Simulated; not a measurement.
# Ca2O10RbBe3, PBE: a self-consistent calculation at fixed positions

Program: an electronic-structure code (development build), plane waves with its own PAW datasets. The cell is a known structure type with other elements put in, then strained and with its atoms displaced. It was generated, and needn't be a real material.

## Input

Lengths are in Å, energies in eV and positions fractional. Keys for the starting density, mixing and convergence are left out.

```yaml
crystal:
  lattice:
    - [3.733205, -0.000254, 0.015938]
    - [-0.000254, 3.724328, 0.019893]
    - [0.06216, 0.077586, 14.649704]
  atoms:
    - { symbol: Ca, position: [0.493922, 0.486395, 0.156565] }
    - { symbol: Ca, position: [0.507961, 0.51076, 0.861295] }
    - { symbol: O, position: [0.012406, 0.998256, 0.406392] }
    - { symbol: O, position: [0.998896, 0.016335, 0.596898] }
    - { symbol: O, position: [0.040331, 0.536669, 0.274791] }
    - { symbol: O, position: [0.506661, 0.978967, 0.252539] }
    - { symbol: O, position: [0.024308, 0.492622, 0.738048] }
    - { symbol: O, position: [0.518028, 0.991929, 0.730905] }
    - { symbol: O, position: [0.011247, 0.464546, 0.005321] }
    - { symbol: O, position: [0.514926, 0.974034, 0.002567] }
    - { symbol: O, position: [0.005956, 0.987926, 0.125345] }
    - { symbol: O, position: [0.035701, 0.01394, 0.878981] }
    - { symbol: Rb, position: [0.493345, 0.521873, 0.511077] }
    - { symbol: Be, position: [0.956269, 0.008269, 0.989353] }
    - { symbol: Be, position: [0.964878, 0.003088, 0.278077] }
    - { symbol: Be, position: [0.010009, 0.012838, 0.721781] }
kpoints:
  mp_grid: { grid: [5, 5, 2], shift: [0.5, 0.5, 0.0] }
magnetization:
  spin_polarized: false
scf:
  occupations: { method: fermi_dirac }
  lower_state_search: "off"
hamiltonian:
  pseudopotentials: { kind: paw }
  xc: pbe
basis:
  ecutwfc: 420
```

## Result

- Free energy: -12845.6201 eV per cell, -802.8513 eV per atom (its zero depends on the PAW datasets)
- Energy extrapolated to zero smearing: -12845.2148 eV per cell
- Valence electrons: 95
- k-points at the start of the run: 26
- Spin: not polarised

Electrons near each atom are the smooth valence density's integral over a sphere (radii in Å: Ca 1.40, O 0.95, Rb 1.40, Be 1.31). The spheres may overlap, only waves up to 11 Å⁻¹ are summed, and the values aren't ionic charges.

| Atom | Electrons |
|---|---|
| Ca 1 | 8.47 |
| Ca 2 | 8.37 |
| O 3 | 5.29 |
| O 4 | 5.33 |
| O 5 | 5.44 |
| O 6 | 5.51 |
| O 7 | 5.44 |
| O 8 | 5.42 |
| O 9 | 5.44 |
| O 10 | 5.47 |
| O 11 | 5.39 |
| O 12 | 5.55 |
| Rb 13 | 7.46 |
| Be 14 | 3.59 |
| Be 15 | 2.59 |
| Be 16 | 2.58 |

Long-wave Fourier components of the smooth valence density, as its integral over the cell times exp(-iG·r), in electrons:

| h k l | d, Å | Re | Im |
|---|---|---|---|
| 0 0 1 | 14.649 | 12.5 | -0.22 |
| 0 0 2 | 7.324 | -5.17 | -1.25 |
| 0 0 3 | 4.883 | -6.43 | 3.32 |
| 1 0 0 | 3.733 | 3.28 | -2.56 |
| 0 1 0 | 3.724 | 3.89 | 1.50 |
| 0 0 4 | 3.662 | 6.85 | 1.66 |
| 1 0 1 | 3.625 | -4.31 | 0.45 |
| 0 1 1 | 3.619 | -0.82 | -0.90 |
| 1 0 -1 | 3.610 | -2.99 | -0.20 |
| 0 1 -1 | 3.600 | -4.44 | -0.94 |
| 1 0 2 | 3.337 | 3.20 | 2.68 |
| 0 1 2 | 3.334 | 0.88 | -2.45 |
| 1 0 -2 | 3.315 | 1.25 | -0.73 |
| 0 1 -2 | 3.305 | 2.69 | -0.17 |

This state isn't known to be the ground state.
